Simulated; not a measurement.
# S8PbMo6, r2SCAN: a self-consistent calculation at fixed positions

Program: an electronic-structure code (development build), plane waves with its own PAW datasets. The cell is strained, with displaced atoms. It was generated, and needn't be a real material.

## Input

Lengths are in Å, energies in eV and positions fractional. Keys for the starting density, mixing and convergence are left out.

```yaml
crystal:
  lattice:
    - [4.692192, 2.714022, 3.869328]
    - [-4.668364, 2.674182, 3.868333]
    - [-0.02259, -5.385533, 3.866964]
  atoms:
    - { symbol: S, position: [0.243064, 0.243021, 0.256788] }
    - { symbol: S, position: [0.757096, 0.765302, 0.743992] }
    - { symbol: S, position: [0.37443, 0.131586, 0.736509] }
    - { symbol: S, position: [0.737995, 0.397291, 0.11109] }
    - { symbol: S, position: [0.119416, 0.74384, 0.37459] }
    - { symbol: S, position: [0.617071, 0.877906, 0.254223] }
    - { symbol: S, position: [0.249343, 0.595671, 0.880525] }
    - { symbol: S, position: [0.877143, 0.267977, 0.623754] }
    - { symbol: Pb, position: [0.995601, 0.998294, 0.993854] }
    - { symbol: Mo, position: [0.218231, 0.417337, 0.554448] }
    - { symbol: Mo, position: [0.548465, 0.22866, 0.419006] }
    - { symbol: Mo, position: [0.408682, 0.573266, 0.239592] }
    - { symbol: Mo, position: [0.759476, 0.601644, 0.441184] }
    - { symbol: Mo, position: [0.436693, 0.776881, 0.585769] }
    - { symbol: Mo, position: [0.584358, 0.429329, 0.760997] }
kpoints:
  mp_grid: { grid: [3, 3, 3], shift: [0.0, 0.5, 0.0] }
magnetization:
  spin_polarized: false
scf:
  occupations: { method: gaussian, width: 0.01 }
  lower_state_search: "off"
hamiltonian:
  pseudopotentials: { kind: paw }
  xc: r2scan
basis:
  ecutwfc: 500
```

## Result

- Free energy: -48984.1303 eV per cell, -3265.6087 eV per atom (its zero depends on the PAW datasets)
- Energy extrapolated to zero smearing: -48984.1303 eV per cell
- Valence electrons: 146
- k-points at the start of the run: 14
- Spin: not polarised

Electrons near each atom are the smooth valence density's integral over a sphere (radii in Å: S 1.32, Pb 1.40, Mo 1.40). The spheres may overlap, only waves up to 11 Å⁻¹ are summed, and the values aren't ionic charges.

| Atom | Electrons |
|---|---|
| S 1 | 5.64 |
| S 2 | 5.59 |
| S 3 | 5.54 |
| S 4 | 5.39 |
| S 5 | 5.50 |
| S 6 | 5.52 |
| S 7 | 5.41 |
| S 8 | 5.49 |
| Pb 9 | 11.78 |
| Mo 10 | 12.94 |
| Mo 11 | 12.86 |
| Mo 12 | 12.90 |
| Mo 13 | 12.93 |
| Mo 14 | 12.82 |
| Mo 15 | 12.88 |

Long-wave Fourier components of the smooth valence density, as the integral over the cell of the density times exp(-iG·r), in electrons:

| h k l | d, Å | Re | Im |
|---|---|---|---|
| 1 0 0 | 6.660 | -28.5 | -1.10 |
| 0 0 1 | 6.629 | -31.0 | 0.59 |
| 0 1 0 | 6.625 | -28.0 | 1.07 |
| 0 1 1 | 4.722 | 21.2 | -0.49 |
| 1 1 0 | 4.714 | 15.7 | 1.09 |
| 1 0 1 | 4.711 | 18.4 | 2.13 |
| 1 0 -1 | 4.686 | 21.1 | 0.37 |
| 1 -1 0 | 4.680 | 18.3 | 0.92 |
| 0 1 -1 | 4.651 | 14.9 | -0.76 |
| 1 1 1 | 3.868 | 24.4 | 0.93 |
| 1 -1 -1 | 3.836 | 8.71 | 0.45 |
| 1 1 -1 | 3.816 | 13.8 | -0.19 |
| 1 -1 1 | 3.811 | 11.5 | -0.73 |
| 2 0 0 | 3.330 | 0.98 | -0.76 |

This state isn't known to be the ground state.
